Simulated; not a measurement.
# Sr2Te2, PBE0: a self-consistent calculation at fixed positions

Program: an electronic-structure code (development build), plane waves with its own PAW datasets. The cell is strained, with displaced atoms. It was generated, and needn't be a real material.

## Input

Lengths are in Å, energies in eV and positions fractional. Keys for the starting density, mixing and convergence are left out.

```yaml
crystal:
  lattice:
    - [-3.318132, -0.025265, 3.304519]
    - [3.232139, 0.03512, 3.218526]
    - [0.060385, 6.619334, 0.009855]
  atoms:
    - { symbol: Sr, position: [0.993813, 0.974339, 0.001224] }
    - { symbol: Sr, position: [0.490245, 0.487008, 0.479881] }
    - { symbol: Te, position: [0.017506, 0.962234, 0.491277] }
    - { symbol: Te, position: [0.49448, 0.497721, 0.008887] }
kpoints:
  mp_grid: { grid: [2, 2, 2], shift: [0, 0, 0] }
magnetization:
  spin_polarized: false
scf:
  occupations: { method: fermi_dirac, width: 0.0123 }
hamiltonian:
  pseudopotentials: { kind: paw }
  xc: pbe0
basis:
  ecutwfc: 420
```

## Result

The hybrid ran on the mesh above. Its free energy and density were then corrected to a 4×4×3 mesh, by adding the change that a PBE run showed between the two meshes.

- Free energy: -21067.7910 eV per cell, -5266.9477 eV per atom (its zero depends on the PAW datasets)
- Valence electrons: 52
- k-points at the start of the run: 8
- Spin: not polarised

Electrons near each atom are the smooth valence density's integral over a sphere (radii in Å: Sr 1.40, Te 1.40). The spheres may overlap, only waves up to 11 Å⁻¹ are summed, and the values aren't ionic charges.

| Atom | Electrons |
|---|---|
| Sr 1 | 8.01 |
| Sr 2 | 8.02 |
| Te 3 | 14.27 |
| Te 4 | 14.28 |

Long-wave Fourier components of the smooth valence density, as its integral over the cell times exp(-iG·r), in electrons:

| h k l | d, Å | Re | Im |
|---|---|---|---|
| 0 0 1 | 6.619 | 0.06 | -2.68 |
| 1 0 0 | 4.683 | -0.07 | -2.00 |
| 0 1 0 | 4.561 | -0.42 | 3.32 |
| 1 0 -1 | 3.842 | -10.9 | 0.74 |
| 1 0 1 | 3.803 | -11.1 | 2.15 |
| 0 1 1 | 3.782 | -10.7 | -0.69 |
| 0 1 -1 | 3.729 | -10.8 | -2.11 |
| 0 0 2 | 3.309 | 30.5 | 1.18 |
| 1 -1 0 | 3.274 | 29.8 | -3.98 |
| 1 1 0 | 3.261 | 30.1 | 3.50 |
| 1 -1 -1 | 2.956 | 0.74 | 4.51 |
| 1 1 1 | 2.929 | 0.23 | -2.09 |
| 1 1 -1 | 2.921 | -0.12 | 1.16 |
| 1 -1 1 | 2.913 | 0.37 | 1.26 |

This state isn't known to be the ground state.
